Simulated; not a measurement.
# Bi2O2Cl2, PBE: a self-consistent calculation at fixed positions

Program: an electronic-structure code (development build), plane waves with its own PAW datasets. The cell is a known structure type with other elements put in, then strained and with its atoms displaced. It was generated, and needn't be a real material.

## Input

Lengths are in Å, energies in eV and positions fractional. Keys for the starting density, mixing and convergence are left out.

```yaml
crystal:
  lattice:
    - [4.136964, -0.001679, -0.020318]
    - [-0.001679, 4.076516, 0.001002]
    - [-0.034456, 0.001698, 6.937616]
  atoms:
    - { symbol: Bi, position: [0.00695, 0.51568, 0.169011] }
    - { symbol: Bi, position: [0.516136, 0.977644, 0.828078] }
    - { symbol: O, position: [0.015478, 0.987954, 0.996162] }
    - { symbol: O, position: [0.502009, 0.52158, 0.009639] }
    - { symbol: Cl, position: [0.000696, 0.524911, 0.628287] }
    - { symbol: Cl, position: [0.501355, 0.010644, 0.358119] }
kpoints:
  mp_grid: { grid: [4, 5, 3], shift: [0.5, 0.5, 0.0] }
magnetization:
  spin_polarized: false
scf:
  occupations: { method: fermi_dirac }
  lower_state_search: "off"
hamiltonian:
  pseudopotentials: { kind: paw }
  xc: pbe
basis:
  ecutwfc: 420
```

## Result

- Free energy: -28089.1691 eV per cell, -4681.5282 eV per atom (its zero depends on the PAW datasets)
- Energy extrapolated to zero smearing: -28089.1691 eV per cell
- Valence electrons: 56
- k-points at the start of the run: 30
- Spin: not polarised

Electrons near each atom are the smooth valence density's integral over a sphere (radii in Å: Bi 1.40, O 0.95, Cl 1.28). The spheres may overlap, only waves up to 11 Å⁻¹ are summed, and the values aren't ionic charges.

| Atom | Electrons |
|---|---|
| Bi 1 | 12.54 |
| Bi 2 | 12.53 |
| O 3 | 5.62 |
| O 4 | 5.63 |
| Cl 5 | 6.18 |
| Cl 6 | 6.19 |

Long-wave Fourier components of the smooth valence density, as its integral over the cell times exp(-iG·r), in electrons:

| h k l | d, Å | Re | Im |
|---|---|---|---|
| 0 0 1 | 6.937 | 15.5 | -0.46 |
| 1 0 0 | 4.137 | 0.01 | 0.16 |
| 0 1 0 | 4.077 | 0.05 | 3.90 |
| 1 0 -1 | 3.569 | 0.98 | 8.84 |
| 1 0 1 | 3.538 | -1.22 | -9.17 |
| 0 1 1 | 3.515 | -0.90 | 11.5 |
| 0 1 -1 | 3.514 | 1.12 | -7.98 |
| 0 0 2 | 3.469 | -1.09 | -0.62 |
| 1 -1 0 | 2.905 | -12.8 | 0.46 |
| 1 1 0 | 2.902 | -12.9 | 0.82 |
| 1 -1 -1 | 2.686 | 7.10 | 0.66 |
| 1 1 -1 | 2.684 | 4.72 | -0.75 |
| 1 -1 1 | 2.672 | 4.04 | 0.95 |
| 1 1 1 | 2.671 | 6.37 | -0.89 |

This state isn't known to be the ground state.
